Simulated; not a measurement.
# Rb2KF6V, PBE: a self-consistent calculation at fixed positions

Program: an electronic-structure code (development build), plane waves with its own PAW datasets. The cell is a slab in vacuum. It was generated, and needn't be a real material.

## Input

Lengths are in Å, energies in eV and positions fractional. Keys for the starting density, mixing and convergence are left out.

```yaml
crystal:
  lattice:
    - [6.456012, 0.0, 0.0]
    - [-3.124306, -5.524979, 0.0]
    - [0.0, 0.0, 17.945779]
  atoms:
    - { symbol: Rb, position: [0.559444, 0.451177, 0.185654] }
    - { symbol: Rb, position: [0.2075, 0.792433, 0.037912] }
    - { symbol: K, position: [0.199438, 0.760132, 0.263082] }
    - { symbol: F, position: [0.01778, 0.385621, 0.176899] }
    - { symbol: F, position: [0.165631, 0.274144, 0.048002] }
    - { symbol: F, position: [0.723318, 0.820236, 0.047061] }
    - { symbol: F, position: [0.587848, 0.952003, 0.176916] }
    - { symbol: F, position: [0.019784, 0.949104, 0.17641] }
    - { symbol: F, position: [0.729592, 0.25621, 0.047875] }
    - { symbol: V, position: [0.876576, 0.123496, 0.112376] }
kpoints:
  mp_grid: { grid: [3, 3, 1], shift: [0.0, 0.0, 0.0] }
magnetization:
  spin_polarized: false
scf:
  occupations: { method: fermi_dirac }
  lower_state_search: "off"
hamiltonian:
  pseudopotentials: { kind: paw }
  xc: pbe
basis:
  ecutwfc: 420
```

## Result

- Free energy: -15844.3660 eV per cell, -1584.4366 eV per atom (its zero depends on the PAW datasets)
- Energy extrapolated to zero smearing: -15844.1701 eV per cell
- Valence electrons: 82
- k-points at the start of the run: 5
- Spin: not polarised

Electrons near each atom are the smooth valence density's integral over a sphere (radii in Å: Rb 1.40, K 1.40, F 0.96, V 1.40). The spheres may overlap, only waves up to 11 Å⁻¹ are summed, and the values aren't ionic charges.

| Atom | Electrons |
|---|---|
| Rb 1 | 7.43 |
| Rb 2 | 7.42 |
| K 3 | 7.82 |
| F 4 | 6.72 |
| F 5 | 6.66 |
| F 6 | 6.65 |
| F 7 | 6.69 |
| F 8 | 6.68 |
| F 9 | 6.67 |
| V 10 | 12.66 |

Long-wave Fourier components of the smooth valence density, as its integral over the cell times exp(-iG·r), in electrons:

| h k l | d, Å | Re | Im |
|---|---|---|---|
| 0 0 1 | 17.946 | 50.4 | -52.0 |
| 0 0 2 | 8.973 | 0.20 | -48.3 |
| 0 0 3 | 5.982 | -12.5 | -16.5 |
| 1 0 0 | 5.620 | 14.4 | 6.17 |
| 1 -1 0 | 5.529 | -5.64 | 14.5 |
| 0 1 0 | 5.525 | 12.9 | -3.50 |
| 1 0 1 | 5.363 | 12.3 | -0.13 |
| 1 0 -1 | 5.363 | 6.81 | 18.0 |
| 1 -1 1 | 5.284 | 7.91 | 17.5 |
| 1 -1 -1 | 5.284 | -8.10 | 8.74 |
| 0 1 1 | 5.280 | 9.30 | -15.2 |
| 0 1 -1 | 5.280 | 10.4 | -0.42 |
| 1 0 2 | 4.763 | 13.7 | -4.68 |
| 1 0 -2 | 4.763 | -11.3 | 15.5 |

This state isn't known to be the ground state.
